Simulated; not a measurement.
# Ir3Lu4Si4, r2SCAN: a self-consistent calculation at fixed positions

Program: an electronic-structure code (development build), plane waves with its own PAW datasets. The cell is a crystal's, with a point defect. It was generated, and needn't be a real material.

## Input

Lengths are in Å, energies in eV and positions fractional. Keys for the starting density, mixing and convergence are left out.

```yaml
crystal:
  lattice:
    - [6.649207, -0.016245, 0.025738]
    - [-0.010101, 4.065313, -0.020275]
    - [0.028784, -0.036464, 7.523391]
  atoms:
    - { symbol: Ir, position: [0.34576, 0.226442, 0.451864] }
    - { symbol: Ir, position: [0.176021, 0.730248, 0.923403] }
    - { symbol: Ir, position: [0.856871, 0.210917, 0.034354] }
    - { symbol: Lu, position: [0.009028, 0.208639, 0.685956] }
    - { symbol: Lu, position: [0.47889, 0.795409, 0.19587] }
    - { symbol: Lu, position: [0.495217, 0.266854, 0.830838] }
    - { symbol: Lu, position: [0.044018, 0.78366, 0.297448] }
    - { symbol: Si, position: [0.222203, 0.292781, 0.092405] }
    - { symbol: Si, position: [0.289747, 0.755414, 0.607875] }
    - { symbol: Si, position: [0.701486, 0.270749, 0.382472] }
    - { symbol: Si, position: [0.793709, 0.723893, 0.905035] }
kpoints:
  mp_grid: { grid: [3, 5, 3], shift: [0.5, 0.5, 0.0] }
magnetization:
  spin_polarized: false
scf:
  occupations: { method: gaussian, width: 0.1592 }
  lower_state_search: "off"
hamiltonian:
  pseudopotentials: { kind: paw }
  xc: r2scan
basis:
  ecutwfc: 500
```

## Result

- Free energy: -97385.9898 eV per cell, -8853.2718 eV per atom (its zero depends on the PAW datasets)
- Energy extrapolated to zero smearing: -97385.9572 eV per cell
- Valence electrons: 167
- k-points at the start of the run: 23
- Spin: not polarised

Electrons near each atom are the smooth valence density's integral over a sphere (radii in Å: Ir 1.40, Lu 1.40, Si 1.40). The spheres may overlap, only waves up to 11 Å⁻¹ are summed, and the values aren't ionic charges.

| Atom | Electrons |
|---|---|
| Ir 1 | 16.33 |
| Ir 2 | 16.38 |
| Ir 3 | 16.33 |
| Lu 4 | 23.06 |
| Lu 5 | 23.09 |
| Lu 6 | 23.01 |
| Lu 7 | 23.01 |
| Si 8 | 4.09 |
| Si 9 | 3.89 |
| Si 10 | 3.32 |
| Si 11 | 3.98 |

Long-wave Fourier components of the smooth valence density, as its integral over the cell times exp(-iG·r), in electrons:

| h k l | d, Å | Re | Im |
|---|---|---|---|
| 0 0 1 | 7.523 | 17.7 | -3.33 |
| 1 0 0 | 6.649 | 6.57 | -25.5 |
| 1 0 1 | 5.001 | -9.69 | 16.5 |
| 1 0 -1 | 4.963 | -6.88 | 6.58 |
| 0 1 0 | 4.065 | 15.1 | -12.6 |
| 0 0 2 | 3.761 | -24.8 | 13.0 |
| 0 1 -1 | 3.591 | -55.7 | 16.4 |
| 0 1 1 | 3.562 | 49.7 | 1.07 |
| 1 -1 0 | 3.476 | -9.84 | -5.09 |
| 1 1 0 | 3.461 | 20.4 | 5.02 |
| 2 0 0 | 3.325 | 51.1 | 6.48 |
| 1 0 2 | 3.285 | 12.8 | -8.00 |
| 1 0 -2 | 3.263 | -12.0 | 11.2 |
| 1 -1 1 | 3.170 | -22.3 | 17.2 |

This state isn't known to be the ground state.
